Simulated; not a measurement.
# Ga4Cl8H4, a composed functional: a self-consistent calculation at fixed positions

Program: an electronic-structure code (development build), plane waves with its own PAW datasets. The cell is strained, with displaced atoms. It was generated, and needn't be a real material.

## Input

Lengths are in Å, energies in eV and positions fractional. Keys for the starting density, mixing and convergence are left out.

```yaml
crystal:
  lattice:
    - [6.180333, -0.002356, -0.001907]
    - [3.092433, -5.93271, -0.00113]
    - [0.608246, -0.000524, -9.833088]
  atoms:
    - { symbol: Ga, position: [0.326201, 0.744186, 0.420529] }
    - { symbol: Ga, position: [0.926228, 0.73254, 0.078245] }
    - { symbol: Ga, position: [0.670878, 0.264685, 0.578236] }
    - { symbol: Ga, position: [0.074315, 0.258627, 0.91945] }
    - { symbol: Cl, position: [0.964715, 0.782328, 0.41827] }
    - { symbol: Cl, position: [0.261031, 0.771807, 0.082254] }
    - { symbol: Cl, position: [0.033338, 0.232993, 0.579258] }
    - { symbol: Cl, position: [0.747365, 0.220277, 0.922874] }
    - { symbol: Cl, position: [0.445502, 0.636549, 0.643478] }
    - { symbol: Cl, position: [0.912937, 0.637474, 0.856498] }
    - { symbol: Cl, position: [0.567356, 0.361846, 0.357406] }
    - { symbol: Cl, position: [0.081445, 0.360838, 0.140288] }
    - { symbol: H, position: [0.420708, 0.874368, 0.36959] }
    - { symbol: H, position: [0.69886, 0.880614, 0.131063] }
    - { symbol: H, position: [0.581293, 0.114966, 0.632874] }
    - { symbol: H, position: [0.296635, 0.120375, 0.865916] }
kpoints:
  mp_grid: { grid: [4, 3, 2], shift: [0.0, 0.5, 0.0] }
magnetization:
  spin_polarized: false
scf:
  occupations: { method: fermi_dirac, width: 0.0136 }
  lower_state_search: "off"
hamiltonian:
  pseudopotentials: { kind: paw }
  xc: { exchange: { rpbe: 0.78, pbe: 0.22 }, correlation: pbesol }
basis:
  ecutwfc: 420
```

## Result

- Free energy: -23930.0471 eV per cell, -1495.6279 eV per atom (its zero depends on the PAW datasets)
- Energy extrapolated to zero smearing: -23930.0471 eV per cell
- Valence electrons: 112
- k-points at the start of the run: 14
- Spin: not polarised

Electrons near each atom are the smooth valence density's integral over a sphere (radii in Å: Ga 1.40, Cl 1.28, H 0.66). The spheres may overlap, only waves up to 11 Å⁻¹ are summed, and the values aren't ionic charges.

| Atom | Electrons |
|---|---|
| Ga 1 | 12.54 |
| Ga 2 | 12.49 |
| Ga 3 | 12.49 |
| Ga 4 | 12.56 |
| Cl 5 | 6.28 |
| Cl 6 | 6.25 |
| Cl 7 | 6.27 |
| Cl 8 | 6.27 |
| Cl 9 | 6.27 |
| Cl 10 | 6.27 |
| Cl 11 | 6.27 |
| Cl 12 | 6.28 |
| H 13 | 0.82 |
| H 14 | 0.78 |
| H 15 | 0.74 |
| H 16 | 0.81 |

Long-wave Fourier components of the smooth valence density, as its integral over the cell times exp(-iG·r), in electrons:

| h k l | d, Å | Re | Im |
|---|---|---|---|
| 0 0 1 | 9.833 | 0.06 | -0.07 |
| 0 1 0 | 5.931 | -12.2 | -0.10 |
| 1 1 0 | 5.474 | 16.6 | -1.31 |
| 1 0 0 | 5.471 | 17.4 | 0.56 |
| 0 1 1 | 5.079 | 19.9 | -0.20 |
| 0 1 -1 | 5.079 | -20.4 | 0.30 |
| 0 0 2 | 4.916 | 30.4 | 0.12 |
| 1 1 1 | 4.899 | -21.1 | -0.31 |
| 1 0 1 | 4.897 | 20.1 | -0.10 |
| 1 1 -1 | 4.675 | -39.1 | 0.65 |
| 1 0 -1 | 4.673 | 37.5 | -0.11 |
| 0 1 2 | 3.785 | 2.12 | 1.03 |
| 0 1 -2 | 3.785 | 2.21 | -1.82 |
| 1 1 2 | 3.762 | 16.4 | 0.47 |

This state isn't known to be the ground state.
